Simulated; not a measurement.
# MnI2, HSE06: a self-consistent calculation at fixed positions

Program: an electronic-structure code (development build), plane waves with its own PAW datasets. The cell is strained, with displaced atoms. It was generated, and needn't be a real material.

## Input

Lengths are in Å, energies in eV and positions fractional. Keys for the starting density, mixing and convergence are left out.

```yaml
crystal:
  lattice:
    - [4.168928, 0.039408, 0.077274]
    - [-2.050336, 3.635797, -0.103624]
    - [0.126684, -0.123023, 6.911471]
  atoms:
    - { symbol: Mn, position: [0.92942, 0.019207, 0.02935], spin: 4.5 }
    - { symbol: I, position: [0.298941, 0.61603, 0.243876] }
    - { symbol: I, position: [0.691677, 0.306884, 0.760635] }
kpoints:
  mp_grid: { grid: [3, 3, 2], shift: [0, 0, 0] }
magnetization:
  spin_polarized: true
scf:
  occupations: { method: fermi_dirac }
hamiltonian:
  pseudopotentials: { kind: paw }
  xc: hse06
basis:
  ecutwfc: 420
```

## Result

The hybrid ran on the mesh above. Its free energy and density were then corrected to a 5×5×3 mesh, by adding the change that a PBE run showed between the two meshes.

- Free energy: -18935.6006 eV per cell, -6311.8669 eV per atom (its zero depends on the PAW datasets)
- Valence electrons: 49
- k-points at the start of the run: 10
- Spin: collinear
- Total spin moment of the cell: about 5.0 μB

Electrons near each atom are the smooth valence density's integral over a sphere (radii in Å: Mn 1.40, I 1.40). The spheres may overlap, only waves up to 11 Å⁻¹ are summed, and the values aren't ionic charges. The spin moments are the program's own, from other spheres that don't overlap.

| Atom | Electrons | Spin moment, μB |
|---|---|---|
| Mn 1 | 13.80 | 4.49 |
| I 2 | 15.19 | 0.05 |
| I 3 | 15.13 | 0.06 |

Long-wave Fourier components of the smooth valence density, as its integral over the cell times exp(-iG·r), in electrons:

| h k l | d, Å | Re | Im |
|---|---|---|---|
| 0 0 1 | 6.905 | 15.0 | -2.45 |
| 0 1 0 | 3.653 | -1.66 | -4.58 |
| 1 0 0 | 3.650 | 2.46 | 4.63 |
| 1 -1 0 | 3.589 | -3.98 | 8.96 |
| 0 0 2 | 3.452 | -12.2 | -3.36 |
| 0 1 -1 | 3.278 | -7.29 | -4.08 |
| 1 -1 1 | 3.251 | 26.2 | 0.23 |
| 1 0 1 | 3.247 | -10.4 | 2.46 |
| 1 0 -1 | 3.208 | 28.4 | 7.15 |
| 0 1 1 | 3.182 | 26.5 | 0.61 |
| 1 -1 -1 | 3.121 | -9.50 | 10.7 |
| 0 1 -2 | 2.556 | 16.9 | 4.44 |
| 1 -1 2 | 2.553 | 20.5 | -0.99 |
| 1 0 2 | 2.527 | 13.0 | 0.71 |

This state isn't known to be the ground state.
